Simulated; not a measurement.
# As2Fe2La2, r2SCAN: a self-consistent calculation at fixed positions

Program: an electronic-structure code (development build), plane waves with its own PAW datasets. The cell is a known structure type with other elements put in, then strained and with its atoms displaced. It was generated, and needn't be a real material.

## Input

Lengths are in Å, energies in eV and positions fractional. Keys for the starting density, mixing and convergence are left out.

```yaml
crystal:
  lattice:
    - [4.315036, 0.005317, -0.025512]
    - [0.005317, 4.277957, 0.000175]
    - [-0.04276, 0.000293, 7.187499]
  atoms:
    - { symbol: As, position: [0.253674, 0.297699, 0.22206] }
    - { symbol: As, position: [0.739398, 0.745662, 0.759164] }
    - { symbol: Fe, position: [0.723051, 0.248656, 0.004948] }
    - { symbol: Fe, position: [0.227681, 0.766089, 0.015033] }
    - { symbol: La, position: [0.272629, 0.263794, 0.667254] }
    - { symbol: La, position: [0.756933, 0.745304, 0.354791] }
kpoints:
  mp_grid: { grid: [4, 4, 3], shift: [0.0, 0.0, 0.5] }
magnetization:
  spin_polarized: false
scf:
  occupations: { method: fermi_dirac }
  lower_state_search: "off"
hamiltonian:
  pseudopotentials: { kind: paw }
  xc: r2scan
basis:
  ecutwfc: 500
```

## Result

- Free energy: -31231.3157 eV per cell, -5205.2193 eV per atom (its zero depends on the PAW datasets)
- Energy extrapolated to zero smearing: -31231.1541 eV per cell
- Valence electrons: 84
- k-points at the start of the run: 26
- Spin: not polarised

Electrons near each atom are the smooth valence density's integral over a sphere (radii in Å: As 1.40, Fe 1.40, La 1.40). The spheres may overlap, only waves up to 11 Å⁻¹ are summed, and the values aren't ionic charges.

| Atom | Electrons |
|---|---|
| As 1 | 14.20 |
| As 2 | 14.17 |
| Fe 3 | 15.35 |
| Fe 4 | 15.36 |
| La 5 | 8.26 |
| La 6 | 8.26 |

Long-wave Fourier components of the smooth valence density, as its integral over the cell times exp(-iG·r), in electrons:

| h k l | d, Å | Re | Im |
|---|---|---|---|
| 0 0 1 | 7.187 | 23.3 | -0.99 |
| 1 0 0 | 4.315 | -2.14 | 0.01 |
| 0 1 0 | 4.278 | -3.22 | 0.53 |
| 1 0 -1 | 3.719 | 14.2 | -0.52 |
| 1 0 1 | 3.680 | -14.6 | -3.47 |
| 0 1 1 | 3.676 | -11.1 | 0.61 |
| 0 1 -1 | 3.676 | 13.4 | -4.59 |
| 0 0 2 | 3.594 | -0.95 | -5.23 |
| 1 1 0 | 3.042 | -4.91 | 5.79 |
| 1 -1 0 | 3.034 | 5.44 | -1.95 |
| 1 1 -1 | 2.809 | 20.2 | 4.62 |
| 1 -1 -1 | 2.804 | -25.1 | -5.80 |
| 1 1 1 | 2.793 | 26.8 | 0.30 |
| 1 -1 1 | 2.787 | -21.3 | -1.57 |

This state isn't known to be the ground state.
